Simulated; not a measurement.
# Mn2Cl4, HSE06: a self-consistent calculation at fixed positions

Program: an electronic-structure code (development build), plane waves with its own PAW datasets. The cell is a known structure type with other elements put in, at an estimated volume. It was generated, and needn't be a real material.

## Input

Lengths are in Å, energies in eV and positions fractional. Keys for the starting density, mixing and convergence are left out.

```yaml
crystal:
  lattice:
    - [6.64817889, 0.0, 0.0]
    - [0.0, 5.98145291, 0.0]
    - [0.0, 0.0, 3.49428569]
  atoms:
    - { symbol: Mn, position: [0.0, 0.0, 0.0], spin: 4.5 }
    - { symbol: Mn, position: [0.5, 0.5, 0.5], spin: 4.5 }
    - { symbol: Cl, position: [0.359, 0.27, 0.0] }
    - { symbol: Cl, position: [0.641, 0.73, 0.0] }
    - { symbol: Cl, position: [0.859, 0.23, 0.5] }
    - { symbol: Cl, position: [0.141, 0.77, 0.5] }
kpoints:
  mp_grid: { grid: [2, 2, 3], shift: [0, 0, 0] }
magnetization:
  spin_polarized: true
scf:
  occupations: { method: fermi_dirac }
  lower_state_search: full
hamiltonian:
  pseudopotentials: { kind: paw }
  xc: hse06
basis:
  ecutwfc: 420
```

## Result

The hybrid ran on the mesh above. Its free energy and density were then corrected to a 3×3×5 mesh, by adding the change that a PBE run showed between the two meshes.

- Free energy: -12125.6785 eV per cell, -2020.9464 eV per atom (its zero depends on the PAW datasets)
- Valence electrons: 58
- Spin: collinear
- Total spin moment of the cell: about 0.0 μB

Electrons near each atom are the smooth valence density's integral over a sphere (radii in Å: Mn 1.40, Cl 1.28). The spheres may overlap, only waves up to 11 Å⁻¹ are summed, and the values aren't ionic charges. The spin moments are the program's own, from other spheres that don't overlap.

| Atom | Electrons | Spin moment, μB |
|---|---|---|
| Mn 1 | 13.93 | -4.41 |
| Mn 2 | 13.93 | 4.41 |
| Cl 3 | 6.31 | 0.05 |
| Cl 4 | 6.31 | 0.05 |
| Cl 5 | 6.31 | -0.05 |
| Cl 6 | 6.31 | -0.05 |

Long-wave Fourier components of the smooth valence density, as its integral over the cell times exp(-iG·r), in electrons:

| h k l | d, Å | Re | Im |
|---|---|---|---|
| 1 1 0 | 4.447 | 26.0 | 0.00 |
| 1 -1 0 | 4.447 | 26.0 | 0.00 |
| 2 0 0 | 3.324 | 18.7 | 0.00 |
| 1 0 1 | 3.093 | 11.5 | 0.00 |
| 1 0 -1 | 3.093 | 11.5 | 0.00 |
| 0 1 1 | 3.017 | 18.7 | 0.00 |
| 0 1 -1 | 3.017 | 18.7 | 0.00 |
| 0 2 0 | 2.991 | 7.05 | 0.00 |
| 2 1 0 | 2.906 | 13.1 | 0.00 |
| 2 -1 0 | 2.906 | -13.1 | 0.00 |
| 1 1 1 | 2.748 | -9.40 | 0.00 |
| 1 1 -1 | 2.748 | -9.40 | 0.00 |
| 1 -1 1 | 2.748 | 9.40 | 0.00 |
| 1 -1 -1 | 2.748 | 9.40 | 0.00 |

This state isn't known to be the ground state.
